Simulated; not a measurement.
# AgCrSe2, HSE06: a self-consistent calculation at fixed positions

Program: an electronic-structure code (development build), plane waves with its own PAW datasets. The cell matches entry 1534300 of the Crystallography Open Database, at 0.985 times its volume per atom.

## Input

Lengths are in Å, energies in eV and positions fractional. Keys for the starting density, mixing and convergence are left out.

```yaml
crystal:
  lattice:
    - [1.831744, 3.172669, 0.0]
    - [-1.831744, 3.172669, 0.0]
    - [0.0, -2.115113, 7.041092]
  atoms:
    - { symbol: Ag, position: [0.148, 0.148, 0.444] }
    - { symbol: Cr, position: [0.0, 0.0, 0.0], spin: 3.0 }
    - { symbol: Se, position: [0.264, 0.264, 0.792] }
    - { symbol: Se, position: [0.725, 0.725, 0.175] }
kpoints:
  mp_grid: { grid: [4, 4, 2], shift: [0, 0, 0] }
magnetization:
  spin_polarized: true
scf:
  occupations: { method: fermi_dirac, width: 0.0333 }
hamiltonian:
  pseudopotentials: { kind: paw }
  xc: hse06
basis:
  ecutwfc: 420
```

## Result

The hybrid ran on the mesh above. Its free energy and density were then corrected to a 6×6×3 mesh, by adding the change that a PBE run showed between the two meshes.

- Free energy: -21913.7741 eV per cell, -5478.4435 eV per atom (its zero depends on the PAW datasets)
- Valence electrons: 65
- k-points at the start of the run: 14
- Spin: collinear
- Total spin moment of the cell: about 3.0 μB

Electrons near each atom are the smooth valence density's integral over a sphere (radii in Å: Ag 1.40, Cr 1.40, Se 1.40). The spheres may overlap, only waves up to 11 Å⁻¹ are summed, and the values aren't ionic charges. The spin moments are the program's own, from other spheres that don't overlap.

| Atom | Electrons | Spin moment, μB |
|---|---|---|
| Ag 1 | 18.00 | 0.00 |
| Cr 2 | 13.36 | 2.92 |
| Se 3 | 15.16 | -0.12 |
| Se 4 | 15.27 | -0.07 |

Long-wave Fourier components of the smooth valence density, as its integral over the cell times exp(-iG·r), in electrons:

| h k l | d, Å | Re | Im |
|---|---|---|---|
| 0 0 1 | 7.041 | 6.96 | -4.86 |
| 0 0 2 | 3.521 | 3.52 | 5.41 |
| 0 1 0 | 3.138 | 14.7 | -10.5 |
| 1 0 0 | 3.138 | 14.7 | -10.5 |
| 1 1 -1 | 3.138 | 14.7 | 10.5 |
| 0 1 -1 | 3.038 | -15.5 | 13.7 |
| 1 0 -1 | 3.038 | -15.5 | 13.7 |
| 1 1 0 | 3.038 | -15.5 | -13.7 |
| 0 1 1 | 2.720 | 16.6 | 8.89 |
| 1 0 1 | 2.720 | 16.6 | 8.89 |
| 1 1 -2 | 2.720 | 16.6 | -8.89 |
| 0 1 -2 | 2.537 | -3.38 | -9.12 |
| 1 0 -2 | 2.537 | -3.38 | -9.12 |
| 1 1 1 | 2.537 | -3.37 | 9.12 |

This state isn't known to be the ground state.
